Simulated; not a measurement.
# Li4Nb4N8, r2SCAN: a self-consistent calculation at fixed positions

Program: an electronic-structure code (development build), plane waves with its own PAW datasets. The cell is a known structure type with other elements put in, then strained and with its atoms displaced. It was generated, and needn't be a real material.

## Input

Lengths are in Å, energies in eV and positions fractional. Keys for the starting density, mixing and convergence are left out.

```yaml
crystal:
  lattice:
    - [4.464552, 2.610665, 0.027808]
    - [-1.477831, 2.592733, 0.034153]
    - [-0.011358, 0.134649, 10.675243]
  atoms:
    - { symbol: Li, position: [0.006894, 0.99166, 0.998605] }
    - { symbol: Li, position: [0.505561, 0.497116, 0.002431] }
    - { symbol: Li, position: [0.008037, 0.006038, 0.503431] }
    - { symbol: Li, position: [0.509793, 0.4979, 0.498059] }
    - { symbol: Nb, position: [0.176588, 0.51168, 0.751055], spin: 1.0 }
    - { symbol: Nb, position: [0.654311, 0.989578, 0.74911], spin: -1.0 }
    - { symbol: Nb, position: [0.334747, 0.013404, 0.251329], spin: -1.0 }
    - { symbol: Nb, position: [0.840799, 0.482554, 0.244981], spin: 1.0 }
    - { symbol: "N", position: [0.166224, 0.514339, 0.130994] }
    - { symbol: "N", position: [0.669694, 0.993318, 0.134004] }
    - { symbol: "N", position: [0.326739, 0.993483, 0.631729] }
    - { symbol: "N", position: [0.818651, 0.510354, 0.634341] }
    - { symbol: "N", position: [0.16389, 0.487666, 0.369752] }
    - { symbol: "N", position: [0.659577, 0.017122, 0.37075] }
    - { symbol: "N", position: [0.326909, 0.975374, 0.870031] }
    - { symbol: "N", position: [0.838328, 0.512828, 0.863877] }
kpoints:
  mp_grid: { grid: [4, 6, 2], shift: [0.0, 0.5, 0.5] }
magnetization:
  spin_polarized: true
scf:
  occupations: { method: gaussian, width: 0.0141 }
hamiltonian:
  pseudopotentials: { kind: paw }
  xc: r2scan
basis:
  ecutwfc: 500
```

## Result

- Free energy: -22166.2339 eV per cell, -1385.3896 eV per atom (its zero depends on the PAW datasets)
- Energy extrapolated to zero smearing: -22166.2336 eV per cell
- Valence electrons: 104
- k-points at the start of the run: 24
- Spin: collinear
- Total spin moment of the cell: about -0.2 μB

Electrons near each atom are the smooth valence density's integral over a sphere (radii in Å: Li 1.40, Nb 1.40, N 1.02). The spheres may overlap, only waves up to 11 Å⁻¹ are summed, and the values aren't ionic charges. The spin moments are the program's own, from other spheres that don't overlap.

| Atom | Electrons | Spin moment, μB |
|---|---|---|
| Li 1 | 3.15 | 0.00 |
| Li 2 | 3.09 | 0.00 |
| Li 3 | 3.11 | 0.00 |
| Li 4 | 3.18 | 0.00 |
| Nb 5 | 11.87 | 0.00 |
| Nb 6 | 11.88 | 0.01 |
| Nb 7 | 11.79 | 0.01 |
| Nb 8 | 11.82 | 0.01 |
| N 9 | 4.97 | -0.02 |
| N 10 | 4.98 | -0.01 |
| N 11 | 4.99 | -0.02 |
| N 12 | 4.93 | -0.06 |
| N 13 | 4.94 | -0.01 |
| N 14 | 4.90 | -0.03 |
| N 15 | 4.99 | -0.02 |
| N 16 | 4.94 | -0.06 |

Long-wave Fourier components of the smooth valence density, as its integral over the cell times exp(-iG·r), in electrons:

| h k l | d, Å | Re | Im |
|---|---|---|---|
| 0 0 1 | 10.673 | 0.15 | 0.18 |
| 0 0 2 | 5.336 | -33.9 | -0.47 |
| 1 0 0 | 5.171 | -0.84 | -0.99 |
| 1 0 1 | 4.673 | 1.16 | -1.25 |
| 1 0 -1 | 4.635 | 0.32 | 1.10 |
| 1 0 2 | 3.733 | 1.63 | 0.24 |
| 1 0 -2 | 3.694 | -0.47 | 0.35 |
| 0 0 3 | 3.558 | -0.82 | -0.48 |
| 0 1 0 | 2.984 | -0.02 | 0.63 |
| 1 0 3 | 2.946 | -0.92 | 0.46 |
| 1 0 -3 | 2.917 | -0.98 | -1.76 |
| 0 1 1 | 2.890 | -3.53 | 1.13 |
| 0 1 -1 | 2.857 | 2.78 | 1.26 |
| 0 0 4 | 2.668 | 5.85 | 0.86 |

This state isn't known to be the ground state.
